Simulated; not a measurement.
# Ru2Ge2Nd, PBE: a self-consistent calculation at fixed positions

Program: an electronic-structure code (development build), plane waves with its own PAW datasets. The cell is disordered. It was generated, and needn't be a real material.

## Input

Lengths are in Å, energies in eV and positions fractional. Keys for the starting density, mixing and convergence are left out.

```yaml
crystal:
  lattice:
    - [3.964392, 0.482376, -0.192012]
    - [-0.082624, 4.631441, 0.793155]
    - [0.510152, -0.243091, 5.48016]
  atoms:
    - { symbol: Ru, position: [0.216587, 0.420086, 0.298167] }
    - { symbol: Ru, position: [0.746197, 0.363063, 0.991296] }
    - { symbol: Ge, position: [0.276776, 0.255548, 0.741397] }
    - { symbol: Ge, position: [0.189516, 0.943543, 0.107696] }
    - { symbol: Nd, position: [0.660512, 0.790626, 0.533916] }
kpoints:
  mp_grid: { grid: [5, 4, 4], shift: [0.0, 0.0, 0.5] }
magnetization:
  spin_polarized: false
scf:
  occupations: { method: fermi_dirac }
  lower_state_search: "off"
hamiltonian:
  pseudopotentials: { kind: paw }
  xc: pbe
basis:
  ecutwfc: 420
```

## Result

- Free energy: -27677.0661 eV per cell, -5535.4132 eV per atom (its zero depends on the PAW datasets)
- Energy extrapolated to zero smearing: -27676.7512 eV per cell
- Valence electrons: 74
- k-points at the start of the run: 40
- Spin: not polarised

Electrons near each atom are the smooth valence density's integral over a sphere (radii in Å: Ru 1.40, Ge 1.40, Nd 1.40). The spheres may overlap, only waves up to 11 Å⁻¹ are summed, and the values aren't ionic charges.

| Atom | Electrons |
|---|---|
| Ru 1 | 15.20 |
| Ru 2 | 15.16 |
| Ge 3 | 13.28 |
| Ge 4 | 13.07 |
| Nd 5 | 11.56 |

Long-wave Fourier components of the smooth valence density, as the integral over the cell of the density times exp(-iG·r), in electrons:

| h k l | d, Å | Re | Im |
|---|---|---|---|
| 0 0 1 | 5.465 | 7.89 | -5.40 |
| 0 1 0 | 4.645 | -6.62 | -14.1 |
| 1 0 0 | 3.979 | -0.25 | -13.6 |
| 0 1 1 | 3.769 | 8.17 | -8.52 |
| 0 1 -1 | 3.347 | -4.99 | -12.6 |
| 1 0 1 | 3.260 | -1.57 | -6.22 |
| 1 0 -1 | 3.175 | 13.1 | 7.54 |
| 1 1 0 | 3.165 | -8.50 | -6.24 |
| 1 -1 0 | 2.897 | 9.52 | -3.51 |
| 1 1 1 | 2.871 | 21.3 | -19.9 |
| 0 0 2 | 2.733 | -0.42 | -6.21 |
| 1 1 -1 | 2.624 | 17.5 | -2.87 |
| 1 -1 -1 | 2.619 | -13.7 | -25.4 |
| 1 -1 1 | 2.504 | -7.66 | -11.2 |

This state isn't known to be the ground state. Spin polarisation was switched off, and a magnetic state may lie much lower.
